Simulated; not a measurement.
# Cr2Yb2As4, PBE: a self-consistent calculation at fixed positions

Program: an electronic-structure code (development build), plane waves with its own PAW datasets. The cell is a known structure type with other elements put in, at an estimated volume. It was generated, and needn't be a real material.

## Input

Lengths are in Å, energies in eV and positions fractional. Keys for the starting density, mixing and convergence are left out.

```yaml
crystal:
  lattice:
    - [3.80787099, 0.0, 0.0]
    - [0.0, 3.80787099, 0.0]
    - [0.0, 0.0, 9.6564506]
  atoms:
    - { symbol: Cr, position: [0.75, 0.25, 0.5], spin: 3.0 }
    - { symbol: Cr, position: [0.25, 0.75, 0.5], spin: -3.0 }
    - { symbol: Yb, position: [0.25, 0.25, 0.23624], spin: 1.0 }
    - { symbol: Yb, position: [0.75, 0.75, 0.76376], spin: -1.0 }
    - { symbol: As, position: [0.75, 0.25, 0.0], spin: 0.0 }
    - { symbol: As, position: [0.25, 0.75, 0.0], spin: 0.0 }
    - { symbol: As, position: [0.75, 0.75, 0.33484], spin: 0.0 }
    - { symbol: As, position: [0.25, 0.25, 0.66516], spin: 0.0 }
kpoints:
  mp_grid: { grid: [5, 5, 2], shift: [0.0, 0.0, 0.5] }
magnetization:
  spin_polarized: true
scf:
  occupations: { method: fermi_dirac, width: 0.1087 }
hamiltonian:
  pseudopotentials: { kind: paw }
  xc: pbe
basis:
  ecutwfc: 420
```

## Result

- Free energy: -53775.1244 eV per cell, -6721.8906 eV per atom (its zero depends on the PAW datasets)
- Energy extrapolated to zero smearing: -53774.9747 eV per cell
- Valence electrons: 136
- k-points at the start of the run: 9
- Spin: collinear
- Total spin moment of the cell: about 0.0 μB

Electrons near each atom are the smooth valence density's integral over a sphere (radii in Å: Cr 1.40, Yb 1.40, As 1.40). The spheres may overlap, only waves up to 11 Å⁻¹ are summed, and the values aren't ionic charges. The spin moments are the program's own, from other spheres that don't overlap.

| Atom | Electrons | Spin moment, μB |
|---|---|---|
| Cr 1 | 13.64 | 2.02 |
| Cr 2 | 13.64 | -2.02 |
| Yb 3 | 22.19 | 0.00 |
| Yb 4 | 22.19 | 0.00 |
| As 5 | 14.13 | -0.03 |
| As 6 | 14.13 | 0.03 |
| As 7 | 14.49 | 0.00 |
| As 8 | 14.49 | 0.00 |

Long-wave Fourier components of the smooth valence density, as its integral over the cell times exp(-iG·r), in electrons:

| h k l | d, Å | Re | Im |
|---|---|---|---|
| 0 0 1 | 9.656 | -8.72 | 0.00 |
| 0 0 2 | 4.828 | -3.31 | 0.00 |
| 0 1 1 | 3.542 | -16.6 | 0.00 |
| 0 1 -1 | 3.542 | 16.6 | 0.00 |
| 1 0 1 | 3.542 | -16.6 | 0.00 |
| 1 0 -1 | 3.542 | 16.6 | 0.00 |
| 0 0 3 | 3.219 | 13.5 | 0.00 |
| 0 1 2 | 2.990 | -23.2 | 0.00 |
| 0 1 -2 | 2.990 | 23.2 | 0.00 |
| 1 0 2 | 2.990 | -23.2 | 0.00 |
| 1 0 -2 | 2.990 | 23.2 | 0.00 |
| 1 1 0 | 2.693 | -13.3 | 0.00 |
| 1 -1 0 | 2.693 | 13.3 | 0.00 |
| 1 1 1 | 2.594 | 7.96 | 0.00 |

This state isn't known to be the ground state.
